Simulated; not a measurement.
# S8Mo4Ga, PBE: a self-consistent calculation at fixed positions

Program: an electronic-structure code (development build), plane waves with its own PAW datasets. The cell is a crystal's, with a point defect. It was generated, and needn't be a real material.

## Input

Lengths are in Å, energies in eV and positions fractional. Keys for the starting density, mixing and convergence are left out.

```yaml
crystal:
  lattice:
    - [0.018983, 4.939458, 4.939478]
    - [4.96433, -0.020643, 4.979104]
    - [4.973617, 4.988371, -0.02993]
  atoms:
    - { symbol: S, position: [0.374962, 0.417665, 0.407797] }
    - { symbol: Mo, position: [0.830709, 0.368526, 0.413411] }
    - { symbol: Mo, position: [0.437986, 0.377434, 0.784986] }
    - { symbol: Mo, position: [0.4238, 0.802249, 0.393063] }
    - { symbol: S, position: [0.646076, 0.602419, 0.671637] }
    - { symbol: S, position: [0.097914, 0.582378, 0.696547] }
    - { symbol: S, position: [0.602485, 0.627855, 0.130571] }
    - { symbol: Mo, position: [0.675029, 0.064354, 0.618438] }
    - { symbol: S, position: [0.108221, 0.144148, 0.125857] }
    - { symbol: S, position: [0.589995, 0.115584, 0.129417] }
    - { symbol: S, position: [0.131874, 0.146402, 0.580573] }
    - { symbol: S, position: [0.147649, 0.563389, 0.071939] }
    - { symbol: Ga, position: [0.976367, 0.998397, 0.010909] }
kpoints:
  mp_grid: { grid: [3, 3, 3], shift: [0.0, 0.5, 0.5] }
magnetization:
  spin_polarized: false
scf:
  occupations: { method: fermi_dirac }
  lower_state_search: "off"
hamiltonian:
  pseudopotentials: { kind: paw }
  xc: pbe
basis:
  ecutwfc: 420
```

## Result

- Free energy: -30823.7316 eV per cell, -2371.0563 eV per atom (its zero depends on the PAW datasets)
- Energy extrapolated to zero smearing: -30823.6369 eV per cell
- Valence electrons: 117
- k-points at the start of the run: 14
- Spin: not polarised

Electrons near each atom are the smooth valence density's integral over a sphere (radii in Å: S 1.32, Mo 1.40, Ga 1.40). The spheres may overlap, only waves up to 11 Å⁻¹ are summed, and the values aren't ionic charges.

| Atom | Electrons |
|---|---|
| S 1 | 5.33 |
| Mo 2 | 12.96 |
| Mo 3 | 13.12 |
| Mo 4 | 12.71 |
| S 5 | 5.49 |
| S 6 | 5.37 |
| S 7 | 5.55 |
| Mo 8 | 12.71 |
| S 9 | 5.34 |
| S 10 | 5.44 |
| S 11 | 5.38 |
| S 12 | 5.36 |
| Ga 13 | 12.18 |

Long-wave Fourier components of the smooth valence density, as the integral over the cell of the density times exp(-iG·r), in electrons:

| h k l | d, Å | Re | Im |
|---|---|---|---|
| 0 0 1 | 5.772 | -11.5 | 1.19 |
| 0 1 0 | 5.758 | -0.80 | -12.8 |
| 1 1 1 | 5.726 | -20.5 | 14.5 |
| 1 0 0 | 5.697 | -9.76 | 5.29 |
| 1 1 0 | 4.974 | 16.6 | 0.65 |
| 1 0 1 | 4.974 | 14.1 | -12.8 |
| 0 1 1 | 4.959 | 15.1 | -0.98 |
| 0 1 -1 | 3.542 | 0.41 | 4.97 |
| 1 1 2 | 3.522 | 22.8 | -2.27 |
| 1 2 1 | 3.515 | 13.5 | -2.65 |
| 1 0 -1 | 3.508 | 14.1 | -2.09 |
| 1 -1 0 | 3.502 | 2.33 | 10.7 |
| 2 1 1 | 3.493 | 21.1 | -4.52 |
| 1 0 2 | 3.014 | 22.2 | -2.36 |

This state isn't known to be the ground state.
